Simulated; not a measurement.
# CaO3Si, r2SCAN: a self-consistent calculation at fixed positions

Program: an electronic-structure code (development build), plane waves with its own PAW datasets. The cell is strained, with displaced atoms. It was generated, and needn't be a real material.

## Input

Lengths are in Å, energies in eV and positions fractional. Keys for the starting density, mixing and convergence are left out.

```yaml
crystal:
  lattice:
    - [3.603339, 0.014598, -0.008765]
    - [0.014598, 3.634843, 0.010202]
    - [-0.008765, 0.010202, 3.611452]
  atoms:
    - { symbol: Ca, position: [0.51093, 0.525701, 0.510305] }
    - { symbol: O, position: [0.493867, 0.012115, 0.010861] }
    - { symbol: O, position: [0.992254, 0.505433, 0.002782] }
    - { symbol: O, position: [0.978561, 0.988632, 0.510983] }
    - { symbol: Si, position: [0.00482, 0.011895, 0.00615] }
kpoints:
  mp_grid: { grid: [5, 5, 5], shift: [0.0, 0.5, 0.5] }
magnetization:
  spin_polarized: false
scf:
  occupations: { method: fermi_dirac, width: 0.0356 }
  lower_state_search: "off"
hamiltonian:
  pseudopotentials: { kind: paw }
  xc: r2scan
basis:
  ecutwfc: 500
```

## Result

- Free energy: -4173.9844 eV per cell, -834.7969 eV per atom (its zero depends on the PAW datasets)
- Energy extrapolated to zero smearing: -4173.9844 eV per cell
- Valence electrons: 32
- k-points at the start of the run: 63
- Spin: not polarised

Electrons near each atom are the smooth valence density's integral over a sphere (radii in Å: Ca 1.40, O 0.95, Si 1.40). The spheres may overlap, only waves up to 11 Å⁻¹ are summed, and the values aren't ionic charges.

| Atom | Electrons |
|---|---|
| Ca 1 | 8.55 |
| O 2 | 5.93 |
| O 3 | 5.91 |
| O 4 | 5.92 |
| Si 5 | 5.90 |

Long-wave Fourier components of the smooth valence density, as its integral over the cell times exp(-iG·r), in electrons:

| h k l | d, Å | Re | Im |
|---|---|---|---|
| 0 1 0 | 3.635 | -0.03 | 1.09 |
| 0 0 1 | 3.611 | -0.08 | 0.29 |
| 1 0 0 | 3.603 | -0.13 | 1.12 |
| 1 1 0 | 2.569 | 1.03 | -0.27 |
| 0 1 1 | 2.569 | 1.08 | -1.55 |
| 1 0 -1 | 2.557 | 1.32 | -1.04 |
| 0 1 -1 | 2.555 | 1.24 | -1.04 |
| 1 -1 0 | 2.549 | 1.23 | -0.09 |
| 1 0 1 | 2.545 | 1.17 | -0.71 |
| 1 1 1 | 2.094 | -13.4 | 0.98 |
| 1 1 -1 | 2.093 | -13.4 | -0.51 |
| 1 -1 -1 | 2.090 | -13.4 | -1.96 |
| 1 -1 1 | 2.075 | -13.4 | -0.45 |
| 0 2 0 | 1.817 | 10.7 | -1.15 |

This state isn't known to be the ground state.
